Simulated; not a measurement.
# Cr16Mo8C16, a composed functional +U: a self-consistent calculation at fixed positions

Program: an electronic-structure code (development build), plane waves with its own PAW datasets. The cell is a slab in vacuum. It was generated, and needn't be a real material.

## Input

Lengths are in Å, energies in eV and positions fractional. Keys for the starting density, mixing and convergence are left out.

```yaml
crystal:
  lattice:
    - [4.946092, 0.0, 0.0]
    - [0.107384, -7.174367, 0.0]
    - [0.0, 0.0, 27.74286141]
  atoms:
    - { symbol: Cr, position: [0.859064, 0.079609, 0.38047087] }
    - { symbol: Cr, position: [0.017241, 0.075665, 0.4828365] }
    - { symbol: Cr, position: [0.163434, 0.076387, 0.58181649] }
    - { symbol: Cr, position: [0.32224, 0.088717, 0.68741852] }
    - { symbol: Cr, position: [0.388358, 0.574071, 0.34976919] }
    - { symbol: Cr, position: [0.522061, 0.571612, 0.45443677] }
    - { symbol: Cr, position: [0.695711, 0.58212, 0.55232276] }
    - { symbol: Cr, position: [0.856837, 0.569145, 0.65257393] }
    - { symbol: Cr, position: [0.36688, 0.932485, 0.35254902] }
    - { symbol: Cr, position: [0.551206, 0.937281, 0.45502641] }
    - { symbol: Cr, position: [0.703328, 0.953267, 0.55287638] }
    - { symbol: Cr, position: [0.882332, 0.941616, 0.6568433] }
    - { symbol: Cr, position: [0.846308, 0.430188, 0.38190379] }
    - { symbol: Cr, position: [0.008843, 0.433384, 0.48180353] }
    - { symbol: Cr, position: [0.15137, 0.439973, 0.58333323] }
    - { symbol: Cr, position: [0.320873, 0.446088, 0.6893036] }
    - { symbol: Mo, position: [0.204343, 0.253325, 0.30638512] }
    - { symbol: Mo, position: [0.373024, 0.25066, 0.41008811] }
    - { symbol: Mo, position: [0.528969, 0.254224, 0.51088259] }
    - { symbol: Mo, position: [0.687353, 0.267053, 0.61123301] }
    - { symbol: Mo, position: [0.839426, 0.738924, 0.32713498] }
    - { symbol: Mo, position: [0.00937, 0.751373, 0.42700458] }
    - { symbol: Mo, position: [0.180568, 0.755362, 0.52958416] }
    - { symbol: Mo, position: [0.354708, 0.762062, 0.62920672] }
    - { symbol: C, position: [0.56018, 0.252561, 0.34023056] }
    - { symbol: C, position: [0.715013, 0.267531, 0.44604654] }
    - { symbol: C, position: [0.878695, 0.263336, 0.54431337] }
    - { symbol: C, position: [0.070604, 0.259894, 0.64473217] }
    - { symbol: C, position: [0.667906, 0.745115, 0.39292755] }
    - { symbol: C, position: [0.817718, 0.761848, 0.49638497] }
    - { symbol: C, position: [0.973829, 0.759498, 0.59544362] }
    - { symbol: C, position: [0.146141, 0.77092, 0.69361488] }
    - { symbol: C, position: [0.0314, 0.025582, 0.31826466] }
    - { symbol: C, position: [0.175653, 0.993065, 0.42163901] }
    - { symbol: C, position: [0.340211, 0.004468, 0.51770903] }
    - { symbol: C, position: [0.51084, 0.010911, 0.61751466] }
    - { symbol: C, position: [0.034301, 0.494295, 0.31704274] }
    - { symbol: C, position: [0.186353, 0.492494, 0.41757182] }
    - { symbol: C, position: [0.353782, 0.50721, 0.5184957] }
    - { symbol: C, position: [0.51529, 0.507418, 0.6181859] }
kpoints:
  mp_grid: { grid: [4, 3, 1], shift: [0.0, 0.0, 0.0] }
magnetization:
  spin_polarized: false
scf:
  occupations: { method: fermi_dirac, width: 0.0453 }
  lower_state_search: "off"
hamiltonian:
  pseudopotentials: { kind: paw }
  xc: { exchange: rpbe, correlation: lyp }
  hubbard:
    projectors: all-electron-ortho-atomic
    sites: [{ species: Cr, l: d, u_eff: 6.45 }]
efield:
  axis: 3
  dipole_correction: true
basis:
  ecutwfc: 420
```

## Result

- Free energy: -97723.5885 eV per cell, -2443.0897 eV per atom (its zero depends on the PAW datasets)
- Energy extrapolated to zero smearing: -97723.5555 eV per cell
- Valence electrons: 400
- k-points at the start of the run: 7
- Spin: not polarised

Electrons near each atom are the smooth valence density's integral over a sphere (radii in Å: Cr 1.40, Mo 1.40, C 1.06). The spheres may overlap, only waves up to 11 Å⁻¹ are summed, and the values aren't ionic charges.

| Atom | Electrons |
|---|---|
| Cr 1 | 13.96 |
| Cr 2 | 14.20 |
| Cr 3 | 14.03 |
| Cr 4 | 13.24 |
| Cr 5 | 13.66 |
| Cr 6 | 13.97 |
| Cr 7 | 14.04 |
| Cr 8 | 13.67 |
| Cr 9 | 13.66 |
| Cr 10 | 13.91 |
| Cr 11 | 14.02 |
| Cr 12 | 13.56 |
| Cr 13 | 13.97 |
| Cr 14 | 14.01 |
| Cr 15 | 13.97 |
| Cr 16 | 13.10 |
| Mo 17 | 13.29 |
| Mo 18 | 13.41 |
| Mo 19 | 13.58 |
| Mo 20 | 13.42 |
| Mo 21 | 12.95 |
| Mo 22 | 13.52 |
| Mo 23 | 13.53 |
| Mo 24 | 13.39 |
| C 25 | 3.83 |
| C 26 | 4.12 |
| C 27 | 4.11 |
| C 28 | 3.84 |
| C 29 | 4.11 |
| C 30 | 4.06 |
| C 31 | 3.99 |
| C 32 | 3.66 |
| C 33 | 4.04 |
| C 34 | 4.28 |
| C 35 | 4.33 |
| C 36 | 4.19 |
| C 37 | 4.06 |
| C 38 | 4.28 |
| C 39 | 4.32 |
| C 40 | 4.31 |

Eigenvalues of the Hubbard occupation matrices (for one spin):

- Cr 1 3d: 0.13 0.14 0.45 0.88 0.90
- Cr 2 3d: 0.16 0.18 0.43 0.87 0.89
- Cr 3 3d: 0.15 0.17 0.42 0.88 0.89
- Cr 4 3d: 0.08 0.10 0.27 0.95 0.97
- Cr 5 3d: 0.09 0.14 0.43 0.87 0.93
- Cr 6 3d: 0.16 0.18 0.36 0.89 0.90
- Cr 7 3d: 0.11 0.16 0.46 0.87 0.90
- Cr 8 3d: 0.10 0.14 0.40 0.89 0.95
- Cr 9 3d: 0.08 0.13 0.47 0.89 0.91
- Cr 10 3d: 0.14 0.20 0.35 0.90 0.91
- Cr 11 3d: 0.15 0.17 0.41 0.88 0.89
- Cr 12 3d: 0.12 0.18 0.30 0.87 0.96
- Cr 13 3d: 0.14 0.16 0.38 0.89 0.91
- Cr 14 3d: 0.15 0.17 0.38 0.89 0.90
- Cr 15 3d: 0.17 0.25 0.33 0.86 0.91
- Cr 16 3d: 0.07 0.11 0.21 0.96 0.97

Long-wave Fourier components of the smooth valence density, as its integral over the cell times exp(-iG·r), in electrons:

| h k l | d, Å | Re | Im |
|---|---|---|---|
| 0 0 1 | 27.743 | -299 | 1.15 |
| 0 0 2 | 13.871 | 87.8 | -0.49 |
| 0 0 3 | 9.248 | 59.3 | -0.71 |
| 0 1 0 | 7.174 | -1.95 | -3.39 |
| 0 1 1 | 6.946 | -1.01 | 1.94 |
| 0 1 -1 | 6.946 | 2.61 | -0.16 |
| 0 0 4 | 6.936 | -63.1 | -0.40 |
| 0 1 2 | 6.372 | 2.58 | 0.73 |
| 0 1 -2 | 6.372 | 0.14 | 2.48 |
| 0 1 3 | 5.668 | -2.15 | 1.54 |
| 0 1 -3 | 5.668 | -2.47 | 2.02 |
| 0 0 5 | 5.549 | -7.75 | 3.76 |
| 0 1 4 | 4.987 | 1.66 | -5.20 |
| 0 1 -4 | 4.987 | 1.69 | -6.53 |

This state isn't known to be the ground state.
